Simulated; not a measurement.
# C8Sc6Rh2, r2SCAN: a self-consistent calculation at fixed positions

Program: an electronic-structure code (development build), plane waves with its own PAW datasets. The cell is disordered. It was generated, and needn't be a real material.

## Input

Lengths are in Å, energies in eV and positions fractional. Keys for the starting density, mixing and convergence are left out.

```yaml
crystal:
  lattice:
    - [7.187401, 1.170295, -0.490842]
    - [0.762934, 5.409109, -0.399545]
    - [0.195958, -0.125251, 5.38736]
  atoms:
    - { symbol: C, position: [0.324326, 0.302524, 0.736387] }
    - { symbol: C, position: [0.355666, 0.031273, 0.359422] }
    - { symbol: C, position: [0.08545, 0.02077, 0.368662] }
    - { symbol: C, position: [0.53228, 0.380633, 0.815794] }
    - { symbol: Sc, position: [0.240342, 0.559835, 0.100576] }
    - { symbol: Sc, position: [0.200152, 0.064298, 0.974158] }
    - { symbol: Sc, position: [0.61693, 0.227209, 0.197167] }
    - { symbol: Sc, position: [0.582358, 0.734343, 0.046358] }
    - { symbol: C, position: [0.166212, 0.27118, 0.498012] }
    - { symbol: C, position: [0.971137, 0.046238, 0.675734] }
    - { symbol: C, position: [0.521333, 0.097168, 0.57824] }
    - { symbol: C, position: [0.762911, 0.833576, 0.374859] }
    - { symbol: Rh, position: [0.172035, 0.68131, 0.589267] }
    - { symbol: Rh, position: [0.931792, 0.445426, 0.26289] }
    - { symbol: Sc, position: [0.53688, 0.670355, 0.538493] }
    - { symbol: Sc, position: [0.917331, 0.47796, 0.763973] }
kpoints:
  mp_grid: { grid: [3, 4, 4], shift: [0.5, 0.5, 0.0] }
magnetization:
  spin_polarized: false
scf:
  occupations: { method: gaussian, width: 0.0741 }
  lower_state_search: "off"
hamiltonian:
  pseudopotentials: { kind: paw }
  xc: r2scan
basis:
  ecutwfc: 500
```

## Result

- Free energy: -27671.9153 eV per cell, -1729.4947 eV per atom (its zero depends on the PAW datasets)
- Energy extrapolated to zero smearing: -27671.9055 eV per cell
- Valence electrons: 132
- k-points at the start of the run: 24
- Spin: not polarised

Electrons near each atom are the smooth valence density's integral over a sphere (radii in Å: C 1.06, Sc 1.40, Rh 1.40). The spheres may overlap, only waves up to 11 Å⁻¹ are summed, and the values aren't ionic charges.

| Atom | Electrons |
|---|---|
| C 1 | 3.96 |
| C 2 | 3.80 |
| C 3 | 3.65 |
| C 4 | 3.72 |
| Sc 5 | 9.82 |
| Sc 6 | 9.95 |
| Sc 7 | 9.74 |
| Sc 8 | 9.96 |
| C 9 | 3.96 |
| C 10 | 3.53 |
| C 11 | 3.70 |
| C 12 | 3.51 |
| Rh 13 | 16.63 |
| Rh 14 | 16.59 |
| Sc 15 | 10.05 |
| Sc 16 | 9.82 |

Long-wave Fourier components of the smooth valence density, as its integral over the cell times exp(-iG·r), in electrons:

| h k l | d, Å | Re | Im |
|---|---|---|---|
| 1 0 0 | 6.961 | 6.09 | -13.2 |
| 0 0 1 | 5.370 | -7.35 | -7.10 |
| 0 1 0 | 5.206 | -22.3 | 4.97 |
| 1 1 0 | 4.935 | -7.03 | -11.1 |
| 1 0 -1 | 4.269 | -16.7 | 1.67 |
| 1 0 1 | 4.235 | 5.00 | 2.99 |
| 0 1 -1 | 3.905 | 7.23 | -10.1 |
| 1 1 -1 | 3.800 | 1.35 | -13.1 |
| 1 -1 0 | 3.676 | -16.0 | 0.42 |
| 0 1 1 | 3.590 | -5.72 | -8.21 |
| 1 1 1 | 3.488 | -6.41 | 0.40 |
| 2 0 0 | 3.481 | 5.39 | -16.4 |
| 2 1 0 | 3.401 | 4.41 | -15.2 |
| 1 -1 1 | 3.114 | 9.29 | 6.87 |

This state isn't known to be the ground state.
